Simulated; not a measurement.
# Hf4O8H, r2SCAN: a self-consistent calculation at fixed positions

Program: an electronic-structure code (development build), plane waves with its own PAW datasets. The cell is a crystal's, with a point defect. It was generated, and needn't be a real material.

## Input

Lengths are in Å, energies in eV and positions fractional. Keys for the starting density, mixing and convergence are left out.

```yaml
crystal:
  lattice:
    - [5.350296, 0.01349, -0.000354]
    - [0.013582, 5.372143, 0.008962]
    - [-0.863509, 0.006944, 5.488197]
  atoms:
    - { symbol: Hf, position: [0.326455, 0.046041, 0.233834] }
    - { symbol: Hf, position: [0.736878, 0.52565, 0.312769] }
    - { symbol: Hf, position: [0.738323, 0.959518, 0.75805] }
    - { symbol: Hf, position: [0.240713, 0.465188, 0.687564] }
    - { symbol: O, position: [0.095335, 0.332937, 0.340168] }
    - { symbol: O, position: [0.931809, 0.823703, 0.145908] }
    - { symbol: O, position: [0.931882, 0.655208, 0.6877] }
    - { symbol: O, position: [0.057407, 0.162184, 0.860703] }
    - { symbol: O, position: [0.46826, 0.777683, 0.477001] }
    - { symbol: O, position: [0.501614, 0.275291, 0.960701] }
    - { symbol: O, position: [0.544997, 0.259109, 0.528735] }
    - { symbol: O, position: [0.464186, 0.74939, 0.989293] }
    - { symbol: H, position: [0.16234, 0.571158, 0.161142] }
kpoints:
  mp_grid: { grid: [4, 4, 4], shift: [0.0, 0.5, 0.0] }
magnetization:
  spin_polarized: false
scf:
  occupations: { method: fermi_dirac }
  lower_state_search: "off"
hamiltonian:
  pseudopotentials: { kind: paw }
  xc: r2scan
basis:
  ecutwfc: 500
```

## Result

- Free energy: -67513.5778 eV per cell, -5193.3521 eV per atom (its zero depends on the PAW datasets)
- Energy extrapolated to zero smearing: -67513.5212 eV per cell
- Valence electrons: 153
- k-points at the start of the run: 32
- Spin: not polarised

Electrons near each atom are the smooth valence density's integral over a sphere (radii in Å: Hf 1.40, O 0.95, H 0.66). The spheres may overlap, only waves up to 11 Å⁻¹ are summed, and the values aren't ionic charges.

| Atom | Electrons |
|---|---|
| Hf 1 | 23.95 |
| Hf 2 | 23.78 |
| Hf 3 | 24.07 |
| Hf 4 | 24.17 |
| O 5 | 5.79 |
| O 6 | 5.63 |
| O 7 | 5.87 |
| O 8 | 5.74 |
| O 9 | 5.82 |
| O 10 | 5.70 |
| O 11 | 5.81 |
| O 12 | 5.66 |
| H 13 | 0.50 |

Long-wave Fourier components of the smooth valence density, as its integral over the cell times exp(-iG·r), in electrons:

| h k l | d, Å | Re | Im |
|---|---|---|---|
| 0 0 1 | 5.488 | -11.2 | 1.75 |
| 0 1 0 | 5.372 | -2.29 | -1.61 |
| 1 0 0 | 5.285 | -13.8 | 0.45 |
| 1 0 -1 | 4.142 | 4.09 | -11.0 |
| 0 1 1 | 3.845 | 20.1 | 1.61 |
| 0 1 -1 | 3.833 | 23.0 | 0.91 |
| 1 1 0 | 3.778 | -30.8 | 4.81 |
| 1 -1 0 | 3.757 | 11.2 | 0.50 |
| 1 0 1 | 3.542 | -1.76 | 6.85 |
| 1 1 -1 | 3.283 | 67.3 | -4.06 |
| 1 -1 -1 | 3.277 | 66.2 | -6.08 |
| 1 1 1 | 2.965 | -52.7 | 4.59 |
| 1 -1 1 | 2.949 | -54.8 | 3.38 |
| 0 0 2 | 2.744 | -46.0 | 1.23 |

This state isn't known to be the ground state.
